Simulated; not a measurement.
# Cu2Se2K2, PBE0: a self-consistent calculation at fixed positions

Program: an electronic-structure code (development build), plane waves with its own PAW datasets. The cell is a known structure type with other elements put in, at an estimated volume. It was generated, and needn't be a real material.

## Input

Lengths are in Å, energies in eV and positions fractional. Keys for the starting density, mixing and convergence are left out.

```yaml
crystal:
  lattice:
    - [4.37321704, 0.0, 0.0]
    - [0.0, 4.37321704, 0.0]
    - [0.0, 0.0, 7.34352094]
  atoms:
    - { symbol: Cu, position: [0.0, 0.0, 0.0], spin: 1.0 }
    - { symbol: Cu, position: [0.5, 0.5, 0.0], spin: 1.0 }
    - { symbol: Se, position: [0.0, 0.5, 0.2158] }
    - { symbol: Se, position: [0.5, 0.0, 0.7842] }
    - { symbol: K, position: [0.0, 0.5, 0.6579] }
    - { symbol: K, position: [0.5, 0.0, 0.3421] }
kpoints:
  mp_grid: { grid: [3, 3, 1], shift: [0, 0, 0] }
magnetization:
  spin_polarized: true
scf:
  occupations: { method: cold, width: 0.0574 }
hamiltonian:
  pseudopotentials: { kind: paw }
  xc: pbe0
basis:
  ecutwfc: 420
```

## Result

The hybrid ran on the mesh above. Its free energy and density were then corrected to a 4×4×3 mesh, by adding the change that a PBE run showed between the two meshes.

- Free energy: -27271.5476 eV per cell, -4545.2579 eV per atom (its zero depends on the PAW datasets)
- Valence electrons: 88
- k-points at the start of the run: 3
- Spin: collinear, with every site's spin moment under 0.01 μB

Electrons near each atom are the smooth valence density's integral over a sphere (radii in Å: Cu 1.40, Se 1.40, K 1.40). The spheres may overlap, only waves up to 11 Å⁻¹ are summed, and the values aren't ionic charges.

| Atom | Electrons |
|---|---|
| Cu 1 | 18.25 |
| Cu 2 | 18.25 |
| Se 3 | 15.02 |
| Se 4 | 15.02 |
| K 5 | 7.89 |
| K 6 | 7.89 |

Long-wave Fourier components of the smooth valence density, as the integral over the cell of the density times exp(-iG·r), in electrons:

| h k l | d, Å | Re | Im |
|---|---|---|---|
| 0 0 1 | 7.343 | 33.9 | 0.00 |
| 0 1 1 | 3.757 | 0.00 | 14.2 |
| 0 1 -1 | 3.757 | 0.00 | -14.2 |
| 1 0 1 | 3.757 | 0.00 | -14.2 |
| 1 0 -1 | 3.757 | 0.00 | 14.2 |
| 0 0 2 | 3.672 | 4.34 | 0.00 |
| 1 1 0 | 3.092 | -3.00 | 0.00 |
| 1 -1 0 | 3.092 | -3.00 | 0.00 |
| 1 1 1 | 2.850 | 29.5 | 0.00 |
| 1 1 -1 | 2.850 | 29.5 | 0.00 |
| 1 -1 1 | 2.850 | 29.5 | 0.00 |
| 1 -1 -1 | 2.850 | 29.5 | 0.00 |
| 0 1 2 | 2.812 | 0.00 | 17.3 |
| 0 1 -2 | 2.812 | 0.00 | -17.3 |

This state isn't known to be the ground state.
